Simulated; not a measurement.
# H4Cl2, a composed functional: a self-consistent calculation at fixed positions

Program: an electronic-structure code (development build), plane waves with its own PAW datasets. The cell is a known structure type with other elements put in, then strained and with its atoms displaced. It was generated, and needn't be a real material.

## Input

Lengths are in Å, energies in eV and positions fractional. Keys for the starting density, mixing and convergence are left out.

```yaml
crystal:
  lattice:
    - [4.204738, -0.069913, 0.013891]
    - [-2.162916, 3.660519, -0.069918]
    - [0.017279, -0.09045, 5.126208]
  atoms:
    - { symbol: H, position: [0.379438, 0.709266, 0.759507] }
    - { symbol: H, position: [0.676297, 0.323095, 0.290461] }
    - { symbol: Cl, position: [0.362269, 0.692999, 0.250259] }
    - { symbol: Cl, position: [0.621062, 0.285108, 0.730782] }
    - { symbol: H, position: [0.948191, 0.98202, 0.944751] }
    - { symbol: H, position: [0.9278, 0.022998, 0.459051] }
kpoints:
  mp_grid: { grid: [5, 5, 4], shift: [0.0, 0.0, 0.0] }
magnetization:
  spin_polarized: false
scf:
  occupations: { method: fermi_dirac }
  lower_state_search: "off"
hamiltonian:
  pseudopotentials: { kind: paw }
  xc: { exchange: { rpbe: 0.47, b88: 0.53 }, correlation: lyp }
basis:
  ecutwfc: 420
```

## Result

- Free energy: -2224.1266 eV per cell, -370.6878 eV per atom (its zero depends on the PAW datasets)
- Energy extrapolated to zero smearing: -2224.0585 eV per cell
- Valence electrons: 18
- k-points at the start of the run: 51
- Spin: not polarised

Electrons near each atom are the smooth valence density's integral over a sphere (radii in Å: H 0.66, Cl 1.28). The spheres may overlap, only waves up to 11 Å⁻¹ are summed, and the values aren't ionic charges.

| Atom | Electrons |
|---|---|
| H 1 | 0.39 |
| H 2 | 0.39 |
| Cl 3 | 5.98 |
| Cl 4 | 5.98 |
| H 5 | 0.43 |
| H 6 | 0.41 |

Long-wave Fourier components of the smooth valence density, as its integral over the cell times exp(-iG·r), in electrons:

| h k l | d, Å | Re | Im |
|---|---|---|---|
| 0 0 1 | 5.124 | -0.81 | 0.05 |
| 1 -1 0 | 3.689 | -3.85 | 0.65 |
| 0 1 0 | 3.622 | -1.56 | -0.14 |
| 1 0 0 | 3.584 | -5.38 | 0.31 |
| 1 -1 1 | 3.027 | 5.58 | 0.35 |
| 0 1 -1 | 3.008 | -5.45 | 0.07 |
| 1 -1 -1 | 2.962 | -4.64 | 0.24 |
| 1 0 -1 | 2.954 | 4.45 | -0.15 |
| 1 0 1 | 2.920 | -3.65 | -0.77 |
| 0 1 1 | 2.910 | 5.47 | 1.26 |
| 0 0 2 | 2.562 | -5.21 | 0.19 |
| 1 -1 2 | 2.127 | 2.06 | 0.54 |
| 0 1 -2 | 2.127 | 1.94 | -0.43 |
| 1 -2 0 | 2.124 | 4.47 | 0.00 |

This state isn't known to be the ground state.
